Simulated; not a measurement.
# Sb4Nd3Pt7, a composed functional +U: a self-consistent calculation at fixed positions

Program: an electronic-structure code (development build), plane waves with its own PAW datasets. The cell is strained, with displaced atoms. It was generated, and needn't be a real material.

## Input

Lengths are in Å, energies in eV and positions fractional. Keys for the starting density, mixing and convergence are left out.

```yaml
crystal:
  lattice:
    - [0.003908, 4.332842, 0.000219]
    - [8.366852, -2.158938, 0.006767]
    - [-1.830356, 2.164378, -8.190325]
  atoms:
    - { symbol: Sb, position: [0.36617, 0.126852, 0.40582] }
    - { symbol: Sb, position: [0.642026, 0.879777, 0.596867] }
    - { symbol: Nd, position: [0.169998, 0.664115, 0.316256] }
    - { symbol: Nd, position: [0.812224, 0.338587, 0.691222] }
    - { symbol: Nd, position: [0.492894, 0.996641, 0.012821] }
    - { symbol: Pt, position: [0.172345, 0.071409, 0.723263] }
    - { symbol: Pt, position: [0.819885, 0.929205, 0.274382] }
    - { symbol: Pt, position: [0.378923, 0.594213, 0.836039] }
    - { symbol: Pt, position: [0.612532, 0.401753, 0.15789] }
    - { symbol: Pt, position: [0.01109, 0.712028, 0.684417] }
    - { symbol: Pt, position: [0.969052, 0.292033, 0.318757] }
    - { symbol: Pt, position: [0.481582, 0.50088, 0.51314] }
    - { symbol: Sb, position: [0.171832, 0.310193, 0.966292] }
    - { symbol: Sb, position: [0.809622, 0.693664, 0.032026] }
kpoints:
  mp_grid: { grid: [5, 3, 3], shift: [0.5, 0.0, 0.0] }
magnetization:
  spin_polarized: false
scf:
  occupations: { method: fermi_dirac, width: 0.0949 }
hamiltonian:
  pseudopotentials: { kind: paw }
  xc: { exchange: r2scan, correlation: pbe }
  hubbard:
    projectors: all-electron-ortho-atomic
    sites: [{ species: Nd, l: f, u_eff: 4.89 }]
basis:
  ecutwfc: 500
```

## Result

- Free energy: -135770.7525 eV per cell, -9697.9109 eV per atom (its zero depends on the PAW datasets)
- Energy extrapolated to zero smearing: -135770.5465 eV per cell
- Valence electrons: 228
- k-points at the start of the run: 23
- Spin: not polarised

Electrons near each atom are the smooth valence density's integral over a sphere (radii in Å: Sb 1.40, Nd 1.40, Pt 1.40). The spheres may overlap, only waves up to 11 Å⁻¹ are summed, and the values aren't ionic charges.

| Atom | Electrons |
|---|---|
| Sb 1 | 13.20 |
| Sb 2 | 13.18 |
| Nd 3 | 11.55 |
| Nd 4 | 11.58 |
| Nd 5 | 11.52 |
| Pt 6 | 17.14 |
| Pt 7 | 17.16 |
| Pt 8 | 17.11 |
| Pt 9 | 17.05 |
| Pt 10 | 17.02 |
| Pt 11 | 17.01 |
| Pt 12 | 16.96 |
| Sb 13 | 13.29 |
| Sb 14 | 13.30 |

Eigenvalues of the Hubbard occupation matrices (for one spin):

- Nd 3 4f: 0.01 0.01 0.01 0.01 0.01 0.71 0.99
- Nd 4 4f: 0.01 0.01 0.01 0.01 0.01 0.69 0.99
- Nd 5 4f: 0.00 0.01 0.01 0.01 0.01 0.78 0.99

Long-wave Fourier components of the smooth valence density, as its integral over the cell times exp(-iG·r), in electrons:

| h k l | d, Å | Re | Im |
|---|---|---|---|
| 0 0 1 | 8.189 | -10.9 | 1.37 |
| 0 1 0 | 8.165 | -13.2 | -0.14 |
| 0 1 -1 | 6.543 | 9.43 | 2.60 |
| 0 1 1 | 5.237 | -24.5 | -2.19 |
| 1 0 0 | 4.115 | -0.79 | 0.82 |
| 1 -1 1 | 4.111 | 5.19 | 2.99 |
| 0 0 2 | 4.095 | -18.3 | -3.51 |
| 0 2 0 | 4.083 | 1.42 | 1.55 |
| 0 1 -2 | 4.031 | -22.4 | 0.14 |
| 0 2 -1 | 4.023 | -30.0 | 0.42 |
| 1 0 1 | 4.005 | 21.1 | 1.47 |
| 1 -1 0 | 4.002 | 21.2 | 1.23 |
| 1 0 -1 | 3.418 | -21.7 | 0.65 |
| 1 1 0 | 3.416 | -4.74 | 2.06 |

This state isn't known to be the ground state.
